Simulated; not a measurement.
# V4Zr2, r2SCAN: a self-consistent calculation at fixed positions

Program: an electronic-structure code (development build), plane waves with its own PAW datasets. The cell is a slab in vacuum. It was generated, and needn't be a real material.

## Input

Lengths are in Å, energies in eV and positions fractional. Keys for the starting density, mixing and convergence are left out.

```yaml
crystal:
  lattice:
    - [5.258156, 0.0, 0.0]
    - [2.633888, -4.552981, 0.0]
    - [0.0, 0.0, 19.7480357]
  atoms:
    - { symbol: V, position: [0.693686, 0.675332, 0.43042256] }
    - { symbol: V, position: [0.842966, 0.865061, 0.54015498] }
    - { symbol: V, position: [0.207928, 0.684542, 0.43107246] }
    - { symbol: V, position: [0.689937, 0.196864, 0.43095415] }
    - { symbol: Zr, position: [0.172039, 0.186341, 0.5194664] }
    - { symbol: Zr, position: [0.530558, 0.505304, 0.56957744] }
kpoints:
  mp_grid: { grid: [4, 4, 1], shift: [0.0, 0.0, 0.0] }
magnetization:
  spin_polarized: false
scf:
  occupations: { method: fermi_dirac, width: 0.0296 }
  lower_state_search: "off"
hamiltonian:
  pseudopotentials: { kind: paw }
  xc: r2scan
efield:
  axis: 3
  dipole_correction: true
basis:
  ecutwfc: 500
```

## Result

- Free energy: -20050.2175 eV per cell, -3341.7029 eV per atom (its zero depends on the PAW datasets)
- Energy extrapolated to zero smearing: -20050.1934 eV per cell
- Valence electrons: 76
- k-points at the start of the run: 10
- Spin: not polarised

Electrons near each atom are the smooth valence density's integral over a sphere (radii in Å: V 1.40, Zr 1.40). The spheres may overlap, only waves up to 11 Å⁻¹ are summed, and the values aren't ionic charges.

| Atom | Electrons |
|---|---|
| V 1 | 12.08 |
| V 2 | 12.00 |
| V 3 | 12.07 |
| V 4 | 12.10 |
| Zr 5 | 9.89 |
| Zr 6 | 9.91 |

Long-wave Fourier components of the smooth valence density, as its integral over the cell times exp(-iG·r), in electrons:

| h k l | d, Å | Re | Im |
|---|---|---|---|
| 0 0 1 | 19.748 | -69.7 | -6.62 |
| 0 0 2 | 9.874 | 52.8 | 11.2 |
| 0 0 3 | 6.583 | -30.1 | -12.3 |
| 0 0 4 | 4.937 | 7.27 | 9.86 |
| 1 1 0 | 4.556 | 9.06 | 7.27 |
| 0 1 0 | 4.553 | -3.59 | 9.25 |
| 1 0 0 | 4.551 | -3.15 | 12.3 |
| 1 1 1 | 4.439 | -6.21 | -8.35 |
| 1 1 -1 | 4.439 | -8.97 | -4.98 |
| 0 1 1 | 4.437 | 5.20 | -7.20 |
| 0 1 -1 | 4.437 | -0.09 | -9.18 |
| 1 0 1 | 4.435 | 4.20 | -10.4 |
| 1 0 -1 | 4.435 | 0.16 | -11.5 |
| 1 1 2 | 4.137 | 1.37 | 8.14 |

This state isn't known to be the ground state.
